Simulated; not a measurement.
# Tb2O4, r2SCAN +U: a self-consistent calculation at fixed positions

Program: an electronic-structure code (development build), plane waves with its own PAW datasets. The cell is a known structure type with other elements put in, at an estimated volume. It was generated, and needn't be a real material.

## Input

Lengths are in Å, energies in eV and positions fractional. Keys for the starting density, mixing and convergence are left out.

```yaml
crystal:
  lattice:
    - [2.60412639, 2.60412639, 0.0]
    - [-2.60412639, 2.60412639, 0.0]
    - [0.0, 0.0, 5.20825277]
  atoms:
    - { symbol: Tb, position: [0.0, 0.0, 0.0], spin: 7.0 }
    - { symbol: Tb, position: [0.5, 0.5, 0.5], spin: -7.0 }
    - { symbol: O, position: [0.5, 0.0, 0.25] }
    - { symbol: O, position: [0.0, 0.5, 0.75] }
    - { symbol: O, position: [0.5, 0.0, 0.75] }
    - { symbol: O, position: [0.0, 0.5, 0.25] }
kpoints:
  mp_grid: { grid: [5, 5, 4], shift: [0.0, 0.0, 0.0] }
magnetization:
  spin_polarized: true
scf:
  occupations: { method: gaussian, width: 0.0745 }
hamiltonian:
  pseudopotentials: { kind: paw }
  xc: r2scan
  hubbard:
    projectors: all-electron-ortho-atomic
    sites: [{ species: Tb, l: f, u_eff: 6.05 }]
basis:
  ecutwfc: 500
```

## Result

- Free energy: -22194.9868 eV per cell, -3699.1645 eV per atom (its zero depends on the PAW datasets)
- Energy extrapolated to zero smearing: -22194.9868 eV per cell
- Valence electrons: 62
- k-points at the start of the run: 18
- Spin: collinear
- Total spin moment of the cell: about 0.0 μB

Electrons near each atom are the smooth valence density's integral over a sphere (radii in Å: Tb 1.40, O 0.95). The spheres may overlap, only waves up to 11 Å⁻¹ are summed, and the values aren't ionic charges. The spin moments are the program's own, from other spheres that don't overlap.

| Atom | Electrons | Spin moment, μB |
|---|---|---|
| Tb 1 | 16.80 | 6.62 |
| Tb 2 | 16.80 | -6.62 |
| O 3 | 5.80 | 0.00 |
| O 4 | 5.80 | 0.00 |
| O 5 | 5.80 | 0.00 |
| O 6 | 5.80 | 0.00 |

Long-wave Fourier components of the smooth valence density, as its integral over the cell times exp(-iG·r), in electrons:

| h k l | d, Å | Re | Im |
|---|---|---|---|
| 0 1 1 | 3.007 | 22.6 | 0.00 |
| 0 1 -1 | 3.007 | 22.6 | 0.00 |
| 1 0 1 | 3.007 | 22.6 | 0.00 |
| 1 0 -1 | 3.007 | 22.6 | 0.00 |
| 1 1 0 | 2.604 | 3.43 | 0.00 |
| 1 -1 0 | 2.604 | 3.43 | 0.00 |
| 0 0 2 | 2.604 | 3.42 | 0.00 |
| 0 2 0 | 1.841 | 23.9 | 0.00 |
| 2 0 0 | 1.841 | 23.9 | 0.00 |
| 1 1 2 | 1.841 | 23.9 | 0.00 |
| 1 1 -2 | 1.841 | 23.9 | 0.00 |
| 1 -1 2 | 1.841 | 23.9 | 0.00 |
| 1 -1 -2 | 1.841 | 23.9 | 0.00 |
| 1 2 1 | 1.570 | 9.75 | 0.00 |

This state isn't known to be the ground state. An open f shell has many self-consistent states, and a run often ends in a higher one.
